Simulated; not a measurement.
# TiRb2Cl6, PBE: a self-consistent calculation at fixed positions

Program: an electronic-structure code (development build), plane waves with its own PAW datasets. The cell matches entry 1010193 of the Crystallography Open Database, at 1.000 times its volume per atom.

## Input

Lengths are in Å, energies in eV and positions fractional. Keys for the starting density, mixing and convergence are left out.

```yaml
crystal:
  lattice:
    - [0.0, 4.96186116, 4.96186116]
    - [4.96186116, 0.0, 4.96186116]
    - [4.96186116, 4.96186116, 0.0]
  atoms:
    - { symbol: Ti, position: [0.0, 0.0, 0.0] }
    - { symbol: Rb, position: [0.25, 0.25, 0.25] }
    - { symbol: Rb, position: [0.75, 0.75, 0.75] }
    - { symbol: Cl, position: [0.765, 0.235, 0.235] }
    - { symbol: Cl, position: [0.235, 0.765, 0.235] }
    - { symbol: Cl, position: [0.235, 0.765, 0.765] }
    - { symbol: Cl, position: [0.765, 0.235, 0.765] }
    - { symbol: Cl, position: [0.235, 0.235, 0.765] }
    - { symbol: Cl, position: [0.765, 0.765, 0.235] }
kpoints:
  mp_grid: { grid: [3, 3, 3], shift: [0.0, 0.0, 0.0] }
magnetization:
  spin_polarized: true
scf:
  occupations: { method: fermi_dirac }
hamiltonian:
  pseudopotentials: { kind: paw }
  xc: pbe
basis:
  ecutwfc: 420
```

## Result

- Free energy: -15527.6832 eV per cell, -1725.2981 eV per atom (its zero depends on the PAW datasets)
- Energy extrapolated to zero smearing: -15527.6832 eV per cell
- Valence electrons: 72
- k-points at the start of the run: 4
- Spin: collinear, with every site's spin moment under 0.01 μB

Electrons near each atom are the smooth valence density's integral over a sphere (radii in Å: Ti 1.40, Rb 1.40, Cl 1.28). The spheres may overlap, only waves up to 11 Å⁻¹ are summed, and the values aren't ionic charges.

| Atom | Electrons |
|---|---|
| Ti 1 | 11.14 |
| Rb 2 | 7.44 |
| Rb 3 | 7.44 |
| Cl 4 | 6.24 |
| Cl 5 | 6.24 |
| Cl 6 | 6.24 |
| Cl 7 | 6.24 |
| Cl 8 | 6.24 |
| Cl 9 | 6.24 |

Long-wave Fourier components of the smooth valence density, as its integral over the cell times exp(-iG·r), in electrons:

| h k l | d, Å | Re | Im |
|---|---|---|---|
| 0 0 1 | 5.729 | 13.3 | 0.00 |
| 0 1 0 | 5.729 | 13.3 | 0.00 |
| 1 0 0 | 5.729 | 13.3 | 0.00 |
| 1 1 1 | 5.729 | 13.3 | 0.00 |
| 0 1 1 | 4.962 | 7.81 | 0.00 |
| 1 0 1 | 4.962 | 7.81 | 0.00 |
| 1 1 0 | 4.962 | 7.81 | 0.00 |
| 0 1 -1 | 3.509 | 9.64 | 0.00 |
| 1 0 -1 | 3.509 | 9.64 | 0.00 |
| 1 1 2 | 3.509 | 9.64 | 0.00 |
| 1 2 1 | 3.509 | 9.64 | 0.00 |
| 1 -1 0 | 3.509 | 9.64 | 0.00 |
| 2 1 1 | 3.509 | 9.64 | 0.00 |
| 0 1 2 | 2.992 | 6.44 | 0.00 |

This state isn't known to be the ground state.
